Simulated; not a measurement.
# Pu10Ru6, PBE: a self-consistent calculation at fixed positions

Program: an electronic-structure code (development build), plane waves with its own PAW datasets. The cell matches entry 1523245 of the Crystallography Open Database, at 1.014 times its volume per atom.

## Input

Lengths are in Å, energies in eV and positions fractional. Keys for the starting density, mixing and convergence are left out.

```yaml
crystal:
  lattice:
    - [0.0, 0.0, 5.774968]
    - [5.41017, -5.41017, 2.887484]
    - [5.41017, 5.41017, -2.887484]
  atoms:
    - { symbol: Pu, position: [0.219, 0.864, 0.302] }
    - { symbol: Pu, position: [0.083, 0.698, 0.864] }
    - { symbol: Pu, position: [0.781, 0.136, 0.698] }
    - { symbol: Pu, position: [0.917, 0.302, 0.136] }
    - { symbol: Pu, position: [0.281, 0.302, 0.864] }
    - { symbol: Pu, position: [0.417, 0.864, 0.698] }
    - { symbol: Pu, position: [0.719, 0.698, 0.136] }
    - { symbol: Pu, position: [0.583, 0.136, 0.302] }
    - { symbol: Pu, position: [0.75, 0.5, 0.5] }
    - { symbol: Pu, position: [0.25, 0.5, 0.5] }
    - { symbol: Ru, position: [0.25, 0.0, 0.0] }
    - { symbol: Ru, position: [0.75, 0.0, 0.0] }
    - { symbol: Ru, position: [0.657, 0.5, 0.814] }
    - { symbol: Ru, position: [0.157, 0.186, 0.5] }
    - { symbol: Ru, position: [0.343, 0.5, 0.186] }
    - { symbol: Ru, position: [0.843, 0.814, 0.5] }
kpoints:
  mp_grid: { grid: [4, 3, 3], shift: [0.5, 0.0, 0.0] }
magnetization:
  spin_polarized: false
scf:
  occupations: { method: fermi_dirac }
  lower_state_search: "off"
hamiltonian:
  pseudopotentials: { kind: paw }
  xc: pbe
basis:
  ecutwfc: 420
```

## Result

- Free energy: -185977.1948 eV per cell, -11623.5747 eV per atom (its zero depends on the PAW datasets)
- Energy extrapolated to zero smearing: -185975.4209 eV per cell
- Valence electrons: 256
- k-points at the start of the run: 12
- Spin: not polarised

Electrons near each atom are the smooth valence density's integral over a sphere (radii in Å: Pu 1.40, Ru 1.40). The spheres may overlap, only waves up to 11 Å⁻¹ are summed, and the values aren't ionic charges.

| Atom | Electrons |
|---|---|
| Pu 1 | 13.39 |
| Pu 2 | 13.39 |
| Pu 3 | 13.39 |
| Pu 4 | 13.39 |
| Pu 5 | 13.39 |
| Pu 6 | 13.39 |
| Pu 7 | 13.39 |
| Pu 8 | 13.39 |
| Pu 9 | 13.60 |
| Pu 10 | 13.60 |
| Ru 11 | 15.31 |
| Ru 12 | 15.31 |
| Ru 13 | 15.24 |
| Ru 14 | 15.24 |
| Ru 15 | 15.24 |
| Ru 16 | 15.24 |

Long-wave Fourier components of the smooth valence density, as the integral over the cell of the density times exp(-iG·r), in electrons:

| h k l | d, Å | Re | Im |
|---|---|---|---|
| 0 0 1 | 7.651 | 2.24 | 0.00 |
| 0 1 0 | 7.651 | 2.24 | 0.00 |
| 0 1 1 | 5.410 | 9.82 | 0.00 |
| 0 1 -1 | 5.410 | 9.82 | 0.00 |
| 0 0 2 | 3.826 | 13.8 | 0.00 |
| 0 2 0 | 3.826 | 13.8 | 0.00 |
| 1 0 1 | 3.709 | -10.2 | 0.00 |
| 1 0 -2 | 3.709 | 10.2 | 0.00 |
| 1 1 1 | 3.709 | 10.2 | 0.00 |
| 1 1 -2 | 3.709 | -10.2 | 0.00 |
| 1 2 0 | 3.709 | -10.2 | 0.00 |
| 1 2 -1 | 3.709 | 10.2 | 0.00 |
| 1 -1 0 | 3.709 | 10.2 | 0.00 |
| 1 -1 -1 | 3.709 | -10.2 | 0.00 |

This state isn't known to be the ground state.
